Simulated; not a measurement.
# S2Ag2Cu2, a composed functional: a self-consistent calculation at fixed positions

Program: an electronic-structure code (development build), plane waves with its own PAW datasets. The cell is strained, with displaced atoms. It was generated, and needn't be a real material. It carries a charge of -2 e.

## Input

Lengths are in Å, energies in eV and positions fractional. Keys for the starting density, mixing and convergence are left out.

```yaml
crystal:
  lattice:
    - [2.026604, 3.496063, -0.07079]
    - [1.960636, -3.455848, 0.123272]
    - [-0.103283, 0.232817, -8.212844]
  atoms:
    - { symbol: S, position: [0.780068, 0.215165, 0.743661] }
    - { symbol: S, position: [0.143931, 0.830247, 0.272488] }
    - { symbol: Ag, position: [0.996645, 0.95505, 0.981907] }
    - { symbol: Ag, position: [0.050711, 0.03548, 0.51783] }
    - { symbol: Cu, position: [0.492422, 0.530988, 0.786974] }
    - { symbol: Cu, position: [0.46714, 0.425835, 0.27561] }
kpoints:
  mp_grid: { grid: [3, 3, 1], shift: [0, 0, 0] }
magnetization:
  spin_polarized: false
scf:
  occupations: { method: fermi_dirac, width: 0.0197 }
hamiltonian:
  pseudopotentials: { kind: paw }
  xc: { exchange: pbesol, correlation: pbesol, exx: { coeff: 0.164 } }
total_charge: -2
basis:
  ecutwfc: 420
```

## Result

The hybrid ran on the mesh above. Its free energy and density were then corrected to a 5×5×3 mesh, by adding the change that a PBEsol run showed between the two meshes.

- Free energy: -30017.6353 eV per cell, -5002.9392 eV per atom (its zero depends on the PAW datasets)
- Valence electrons: 90
- k-points at the start of the run: 5
- Spin: not polarised

Electrons near each atom are the smooth valence density's integral over a sphere (radii in Å: S 1.32, Ag 1.40, Cu 1.40). The spheres may overlap, only waves up to 11 Å⁻¹ are summed, and the values aren't ionic charges.

| Atom | Electrons |
|---|---|
| S 1 | 5.69 |
| S 2 | 5.85 |
| Ag 3 | 18.24 |
| Ag 4 | 18.46 |
| Cu 5 | 18.99 |
| Cu 6 | 18.93 |

Long-wave Fourier components of the smooth valence density, as the integral over the cell of the density times exp(-iG·r), in electrons:

| h k l | d, Å | Re | Im |
|---|---|---|---|
| 0 0 1 | 8.201 | 0.37 | 3.85 |
| 0 0 2 | 4.101 | -8.08 | 13.3 |
| 1 0 0 | 3.488 | -1.00 | -7.33 |
| 1 -1 0 | 3.471 | 53.0 | -6.90 |
| 0 1 0 | 3.426 | -0.06 | -3.50 |
| 1 -1 1 | 3.264 | -9.75 | 0.87 |
| 0 1 -1 | 3.220 | 2.51 | 7.12 |
| 1 0 1 | 3.216 | -7.90 | 6.49 |
| 1 0 -1 | 3.204 | 6.39 | 3.37 |
| 1 -1 -1 | 3.134 | 11.4 | -1.58 |
| 0 1 1 | 3.106 | -5.97 | 8.95 |
| 0 0 3 | 2.734 | -1.26 | 9.34 |
| 1 -1 2 | 2.727 | 1.14 | 7.77 |
| 0 1 -2 | 2.697 | 45.6 | 14.2 |

This state isn't known to be the ground state.
